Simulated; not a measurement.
# Rb4Se6, a composed functional: a self-consistent calculation at fixed positions

Program: an electronic-structure code (development build), plane waves with its own PAW datasets. The cell is a known structure type with other elements put in, at an estimated volume. It was generated, and needn't be a real material.

## Input

Lengths are in Å, energies in eV and positions fractional. Keys for the starting density, mixing and convergence are left out.

```yaml
crystal:
  lattice:
    - [3.954137, 5.627061, 0.0]
    - [3.954137, -5.627061, 0.0]
    - [0.0, 0.0, -8.17172]
  atoms:
    - { symbol: Rb, position: [0.5735, 0.4265, 0.3256] }
    - { symbol: Rb, position: [0.4265, 0.5735, 0.8256] }
    - { symbol: Rb, position: [0.0987, 0.9013, 0.0452] }
    - { symbol: Rb, position: [0.9013, 0.0987, 0.5452] }
    - { symbol: Se, position: [0.7895, 0.2105, 0.0] }
    - { symbol: Se, position: [0.2105, 0.7895, 0.5] }
    - { symbol: Se, position: [0.0644, 0.397, 0.1651] }
    - { symbol: Se, position: [0.9356, 0.603, 0.6651] }
    - { symbol: Se, position: [0.603, 0.9356, 0.1651] }
    - { symbol: Se, position: [0.397, 0.0644, 0.6651] }
kpoints:
  mp_grid: { grid: [3, 3, 3], shift: [0.5, 0.5, 0.0] }
magnetization:
  spin_polarized: false
scf:
  occupations: { method: fermi_dirac, width: 0.0605 }
  lower_state_search: "off"
hamiltonian:
  pseudopotentials: { kind: paw }
  xc: { exchange: r2scan, correlation: pbesol }
basis:
  ecutwfc: 500
```

## Result

- Free energy: -46052.5732 eV per cell, -4605.2573 eV per atom (its zero depends on the PAW datasets)
- Energy extrapolated to zero smearing: -46052.5732 eV per cell
- Valence electrons: 132
- k-points at the start of the run: 8
- Spin: not polarised

Electrons near each atom are the smooth valence density's integral over a sphere (radii in Å: Rb 1.40, Se 1.40). The spheres may overlap, only waves up to 11 Å⁻¹ are summed, and the values aren't ionic charges.

| Atom | Electrons |
|---|---|
| Rb 1 | 7.47 |
| Rb 2 | 7.47 |
| Rb 3 | 7.45 |
| Rb 4 | 7.45 |
| Se 5 | 15.07 |
| Se 6 | 15.07 |
| Se 7 | 15.07 |
| Se 8 | 15.07 |
| Se 9 | 15.07 |
| Se 10 | 15.07 |

Long-wave Fourier components of the smooth valence density, as its integral over the cell times exp(-iG·r), in electrons:

| h k l | d, Å | Re | Im |
|---|---|---|---|
| 0 1 0 | 6.471 | 9.64 | 0.00 |
| 1 0 0 | 6.471 | 9.64 | 0.00 |
| 1 -1 0 | 5.627 | -40.4 | 0.00 |
| 0 1 1 | 5.073 | -8.03 | -19.5 |
| 0 1 -1 | 5.073 | 8.03 | -19.5 |
| 1 0 1 | 5.073 | 8.03 | 19.5 |
| 1 0 -1 | 5.073 | -8.03 | 19.5 |
| 1 -1 1 | 4.635 | 28.2 | 29.9 |
| 1 -1 -1 | 4.635 | -28.2 | 29.9 |
| 0 0 2 | 4.086 | 3.57 | -42.0 |
| 1 1 0 | 3.954 | -2.28 | 0.00 |
| 0 1 2 | 3.455 | 16.0 | -13.8 |
| 0 1 -2 | 3.455 | 16.0 | 13.8 |
| 1 0 2 | 3.455 | 16.0 | -13.8 |

This state isn't known to be the ground state.
